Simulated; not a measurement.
# Mn2Li2O8, a composed functional: a self-consistent calculation at fixed positions

Program: an electronic-structure code (development build), plane waves with its own PAW datasets. The cell matches entry 1513972 of the Crystallography Open Database, at 1.024 times its volume per atom.

## Input

Lengths are in Å, energies in eV and positions fractional. Keys for the starting density, mixing and convergence are left out.

```yaml
crystal:
  lattice:
    - [2.7788204, 4.231986, 0.0]
    - [2.7788204, -4.231986, 0.0]
    - [0.0, 0.0, -6.40941621]
  atoms:
    - { symbol: Mn, position: [0.3601, 0.6399, 0.75] }
    - { symbol: Mn, position: [0.6399, 0.3601, 0.25] }
    - { symbol: Li, position: [0.0, 0.0, 0.0] }
    - { symbol: Li, position: [0.0, 0.0, 0.5] }
    - { symbol: O, position: [0.2496, 0.7504, 0.956] }
    - { symbol: O, position: [0.7504, 0.2496, 0.456] }
    - { symbol: O, position: [0.7504, 0.2496, 0.044] }
    - { symbol: O, position: [0.2496, 0.7504, 0.544] }
    - { symbol: O, position: [0.2281, 0.2843, 0.75] }
    - { symbol: O, position: [0.7719, 0.7157, 0.25] }
    - { symbol: O, position: [0.2843, 0.2281, 0.25] }
    - { symbol: O, position: [0.7157, 0.7719, 0.75] }
kpoints:
  mp_grid: { grid: [4, 4, 3], shift: [0.5, 0.5, 0.0] }
magnetization:
  spin_polarized: false
scf:
  occupations: { method: fermi_dirac }
  lower_state_search: "off"
hamiltonian:
  pseudopotentials: { kind: paw }
  xc:
    exchange: { pbe: { weight: 1.0, kappa: 0.652, mu: 0.1681 } }
    correlation: pbe
basis:
  ecutwfc: 420
```

## Result

- Free energy: -12666.5601 eV per cell, -1055.5467 eV per atom (its zero depends on the PAW datasets)
- Energy extrapolated to zero smearing: -12666.5598 eV per cell
- Valence electrons: 84
- k-points at the start of the run: 12
- Spin: not polarised

Electrons near each atom are the smooth valence density's integral over a sphere (radii in Å: Mn 1.40, Li 1.40, O 0.95). The spheres may overlap, only waves up to 11 Å⁻¹ are summed, and the values aren't ionic charges.

| Atom | Electrons |
|---|---|
| Mn 1 | 18.03 |
| Mn 2 | 18.03 |
| Li 3 | 3.00 |
| Li 4 | 3.00 |
| O 5 | 5.60 |
| O 6 | 5.60 |
| O 7 | 5.60 |
| O 8 | 5.60 |
| O 9 | 5.61 |
| O 10 | 5.61 |
| O 11 | 5.61 |
| O 12 | 5.61 |

Long-wave Fourier components of the smooth valence density, as its integral over the cell times exp(-iG·r), in electrons:

| h k l | d, Å | Re | Im |
|---|---|---|---|
| 0 1 0 | 4.646 | -12.0 | 0.00 |
| 1 0 0 | 4.646 | -12.0 | 0.00 |
| 1 -1 0 | 4.232 | -1.36 | 0.00 |
| 0 1 1 | 3.761 | -23.0 | 0.00 |
| 0 1 -1 | 3.761 | 23.0 | 0.00 |
| 1 0 1 | 3.761 | 23.0 | 0.00 |
| 1 0 -1 | 3.761 | -23.0 | 0.00 |
| 1 -1 1 | 3.532 | -28.3 | 0.00 |
| 1 -1 -1 | 3.532 | 28.3 | 0.00 |
| 0 0 2 | 3.205 | -20.1 | 0.00 |
| 1 1 0 | 2.779 | 22.7 | 0.00 |
| 0 1 2 | 2.638 | 16.0 | 0.00 |
| 0 1 -2 | 2.638 | 16.0 | 0.00 |
| 1 0 2 | 2.638 | 16.0 | 0.00 |

This state isn't known to be the ground state.
